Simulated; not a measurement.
# TmF3Cs, r2SCAN +U with spin-orbit coupling: a self-consistent calculation at fixed positions

Program: an electronic-structure code (development build), plane waves with its own PAW datasets. The cell is a known structure type with other elements put in, at an estimated volume, with no exact symmetry. It was generated, and needn't be a real material.

## Input

Lengths are in Å, energies in eV and positions fractional. Keys for the starting density, mixing and convergence are left out.

```yaml
crystal:
  lattice:
    - [4.69204519, 0.0, 0.0]
    - [0.0, 4.69204519, 0.0]
    - [0.0, 0.0, 4.69204519]
  atoms:
    - { symbol: Tm, position: [0.99738351, 0.99144592, 0.984398983] }
    - { symbol: F, position: [0.503881678, 0.005372419, 0.999573029] }
    - { symbol: F, position: [0.004255442, 0.521782798, 0.00709281] }
    - { symbol: F, position: [0.021806369, 0.009815513, 0.512437961] }
    - { symbol: Cs, position: [0.508993324, 0.498679204, 0.485744719] }
kpoints:
  mp_grid: { grid: [4, 4, 4], shift: [0.0, 0.0, 0.0] }
magnetization:
  noncollinear: true
  spin_orbit: true
scf:
  occupations: { method: fermi_dirac, width: 0.0629 }
hamiltonian:
  pseudopotentials: { kind: paw_fr }
  xc: r2scan
  hubbard:
    projectors: all-electron-ortho-atomic
    sites: [{ species: Tm, l: f, u_eff: 2.22 }]
basis:
  ecutwfc: 500
```

## Result

- Free energy: -21009.8962 eV per cell, -4201.9792 eV per atom (its zero depends on the PAW datasets)
- Energy extrapolated to zero smearing: -21009.8506 eV per cell
- Valence electrons: 53
- k-points at the start of the run: 36
- Spin: spinor wavefunctions, with every site's spin moment under 0.01 μB

Electrons near each atom are the smooth valence density's integral over a sphere (radii in Å: Tm 1.40, F 0.96, Cs 1.40). The spheres may overlap, only waves up to 11 Å⁻¹ are summed, and the values aren't ionic charges.

| Atom | Electrons |
|---|---|
| Tm 1 | 20.96 |
| F 2 | 6.71 |
| F 3 | 6.73 |
| F 4 | 6.73 |
| Cs 5 | 6.67 |

Eigenvalues of the Hubbard occupation matrices (spin and orbital together):

- Tm 1 4f: 0.45 0.45 0.99 0.99 1.00 1.00 1.00 1.00 1.00 1.00 1.00 1.00 1.00 1.00

Long-wave Fourier components of the smooth valence density, as its integral over the cell times exp(-iG·r), in electrons:

| h k l | d, Å | Re | Im |
|---|---|---|---|
| 0 0 1 | 4.692 | 20.1 | 1.62 |
| 0 1 0 | 4.692 | 20.2 | 1.25 |
| 1 0 0 | 4.692 | 20.1 | -0.28 |
| 0 1 1 | 3.318 | 14.5 | 4.58 |
| 0 1 -1 | 3.318 | 14.5 | -0.81 |
| 1 0 1 | 3.318 | 14.5 | 3.00 |
| 1 0 -1 | 3.318 | 14.4 | -1.28 |
| 1 1 0 | 3.318 | 14.5 | 1.14 |
| 1 -1 0 | 3.318 | 14.5 | -2.00 |
| 1 1 1 | 2.709 | -2.91 | 5.22 |
| 1 1 -1 | 2.709 | -2.93 | 1.48 |
| 1 -1 1 | 2.709 | -2.99 | 1.25 |
| 1 -1 -1 | 2.709 | -3.07 | -2.51 |
| 0 0 2 | 2.346 | 28.8 | 1.77 |

A later search on this cell and these settings reached a lower state, so the state above isn't the ground state. An open f shell has many self-consistent states, and a run often ends in a higher one.
